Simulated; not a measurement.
# Hg4Au2O6, r2SCAN: a self-consistent calculation at fixed positions

Program: an electronic-structure code (development build), plane waves with its own PAW datasets. The cell is a known structure type with other elements put in, at an estimated volume. It was generated, and needn't be a real material.

## Input

Lengths are in Å, energies in eV and positions fractional. Keys for the starting density, mixing and convergence are left out.

```yaml
crystal:
  lattice:
    - [5.709546, 0.0, 0.0]
    - [0.0, 10.134971, 0.0]
    - [0.0, 0.0, 3.592663]
  atoms:
    - { symbol: Hg, position: [0.1907, 0.5528, 0.0] }
    - { symbol: Hg, position: [0.8093, 0.4472, 0.0] }
    - { symbol: Hg, position: [0.8093, 0.0528, 0.0] }
    - { symbol: Hg, position: [0.1907, 0.9472, 0.0] }
    - { symbol: Au, position: [0.4452, 0.25, 0.4991] }
    - { symbol: Au, position: [0.5548, 0.75, 0.4991] }
    - { symbol: O, position: [0.501, 0.13, 0.878] }
    - { symbol: O, position: [0.499, 0.87, 0.878] }
    - { symbol: O, position: [0.499, 0.63, 0.878] }
    - { symbol: O, position: [0.501, 0.37, 0.878] }
    - { symbol: O, position: [0.734, 0.25, 0.438] }
    - { symbol: O, position: [0.266, 0.75, 0.438] }
kpoints:
  mp_grid: { grid: [3, 2, 5], shift: [0.5, 0.0, 0.5] }
magnetization:
  spin_polarized: false
scf:
  occupations: { method: gaussian, width: 0.0674 }
  lower_state_search: "off"
hamiltonian:
  pseudopotentials: { kind: paw }
  xc: r2scan
basis:
  ecutwfc: 500
```

## Result

- Free energy: -85023.8188 eV per cell, -7085.3182 eV per atom (its zero depends on the PAW datasets)
- Energy extrapolated to zero smearing: -85023.8145 eV per cell
- Valence electrons: 154
- k-points at the start of the run: 12
- Spin: not polarised

Electrons near each atom are the smooth valence density's integral over a sphere (radii in Å: Hg 1.40, Au 1.40, O 0.95). The spheres may overlap, only waves up to 11 Å⁻¹ are summed, and the values aren't ionic charges.

| Atom | Electrons |
|---|---|
| Hg 1 | 18.82 |
| Hg 2 | 18.82 |
| Hg 3 | 18.82 |
| Hg 4 | 18.82 |
| Au 5 | 18.95 |
| Au 6 | 18.95 |
| O 7 | 5.76 |
| O 8 | 5.76 |
| O 9 | 5.76 |
| O 10 | 5.76 |
| O 11 | 5.87 |
| O 12 | 5.87 |

Long-wave Fourier components of the smooth valence density, as its integral over the cell times exp(-iG·r), in electrons:

| h k l | d, Å | Re | Im |
|---|---|---|---|
| 1 0 0 | 5.710 | -28.5 | 0.00 |
| 0 2 0 | 5.067 | 9.31 | 0.00 |
| 1 1 0 | 4.974 | 20.6 | 0.00 |
| 1 -1 0 | 4.974 | -20.6 | 0.00 |
| 1 2 0 | 3.790 | 45.0 | 0.00 |
| 1 -2 0 | 3.790 | 45.0 | 0.00 |
| 0 0 1 | 3.593 | 35.9 | 9.66 |
| 1 0 1 | 3.041 | 28.5 | -12.0 |
| 1 0 -1 | 3.041 | 28.5 | 12.0 |
| 0 2 1 | 2.931 | 68.4 | 2.87 |
| 0 2 -1 | 2.931 | 68.4 | -2.87 |
| 1 1 1 | 2.913 | 14.2 | -3.15 |
| 1 1 -1 | 2.913 | 14.2 | 3.15 |
| 1 -1 1 | 2.913 | -14.2 | 3.15 |

This state isn't known to be the ground state.
